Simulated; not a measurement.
# Ba4Ge2Al2N2, a composed functional: a self-consistent calculation at fixed positions

Program: an electronic-structure code (development build), plane waves with its own PAW datasets. The cell is a known structure type with other elements put in, then strained and with its atoms displaced. It was generated, and needn't be a real material.

## Input

Lengths are in Å, energies in eV and positions fractional. Keys for the starting density, mixing and convergence are left out.

```yaml
crystal:
  lattice:
    - [7.182207, -0.000808, -0.05144]
    - [-0.000469, 4.210545, 0.012181]
    - [-3.047135, 0.025836, 8.824826]
  atoms:
    - { symbol: Ba, position: [0.813426, 0.259292, 0.058558] }
    - { symbol: Ba, position: [0.206492, 0.719181, 0.003826] }
    - { symbol: Ba, position: [0.807872, 0.249516, 0.610875] }
    - { symbol: Ba, position: [0.192153, 0.752546, 0.373745] }
    - { symbol: Ge, position: [0.343496, 0.271018, 0.717542] }
    - { symbol: Ge, position: [0.657287, 0.750808, 0.302664] }
    - { symbol: Al, position: [0.475094, 0.303714, 0.239847] }
    - { symbol: Al, position: [0.522996, 0.75524, 0.755652] }
    - { symbol: "N", position: [0.178439, 0.221657, 0.136529] }
    - { symbol: "N", position: [0.826187, 0.753499, 0.808856] }
kpoints:
  mp_grid: { grid: [2, 3, 1], shift: [0, 0, 0] }
magnetization:
  spin_polarized: false
scf:
  occupations: { method: gaussian, width: 0.121 }
hamiltonian:
  pseudopotentials: { kind: paw }
  xc:
    exchange: hjs_pbesol
    correlation: pbesol
    exx: { coeff: 0.175, omega: 0.282 }
basis:
  ecutwfc: 420
```

## Result

The hybrid ran on the mesh above. Its free energy and density were then corrected to a 3×4×2 mesh, by adding the change that a PBEsol run showed between the two meshes.

- Free energy: -33872.2655 eV per cell, -3387.2266 eV per atom (its zero depends on the PAW datasets)
- Valence electrons: 84
- k-points at the start of the run: 4
- Spin: not polarised

Electrons near each atom are the smooth valence density's integral over a sphere (radii in Å: Ba 1.40, Ge 1.40, Al 1.40, N 1.02). The spheres may overlap, only waves up to 11 Å⁻¹ are summed, and the values aren't ionic charges.

| Atom | Electrons |
|---|---|
| Ba 1 | 7.42 |
| Ba 2 | 7.53 |
| Ba 3 | 7.38 |
| Ba 4 | 7.36 |
| Ge 5 | 12.98 |
| Ge 6 | 13.08 |
| Al 7 | 2.35 |
| Al 8 | 2.22 |
| N 9 | 4.81 |
| N 10 | 4.63 |

Long-wave Fourier components of the smooth valence density, as its integral over the cell times exp(-iG·r), in electrons:

| h k l | d, Å | Re | Im |
|---|---|---|---|
| 0 0 1 | 8.803 | 2.23 | -2.44 |
| 1 0 0 | 6.772 | -3.69 | -0.36 |
| 1 0 -1 | 6.519 | 1.13 | -2.92 |
| 1 0 1 | 4.668 | 12.1 | -4.30 |
| 1 0 -2 | 4.425 | 18.1 | 1.65 |
| 0 0 2 | 4.401 | -15.5 | -3.09 |
| 0 1 0 | 4.210 | -2.31 | 0.14 |
| 0 1 1 | 3.807 | 16.8 | -3.43 |
| 0 1 -1 | 3.790 | -17.7 | -0.50 |
| 2 0 -1 | 3.586 | 24.9 | -0.49 |
| 1 1 0 | 3.578 | -7.04 | 0.70 |
| 1 -1 0 | 3.573 | 9.24 | 1.74 |
| 1 -1 -1 | 3.541 | -12.7 | -2.87 |
| 1 1 -1 | 3.533 | 15.8 | 2.29 |

This state isn't known to be the ground state.
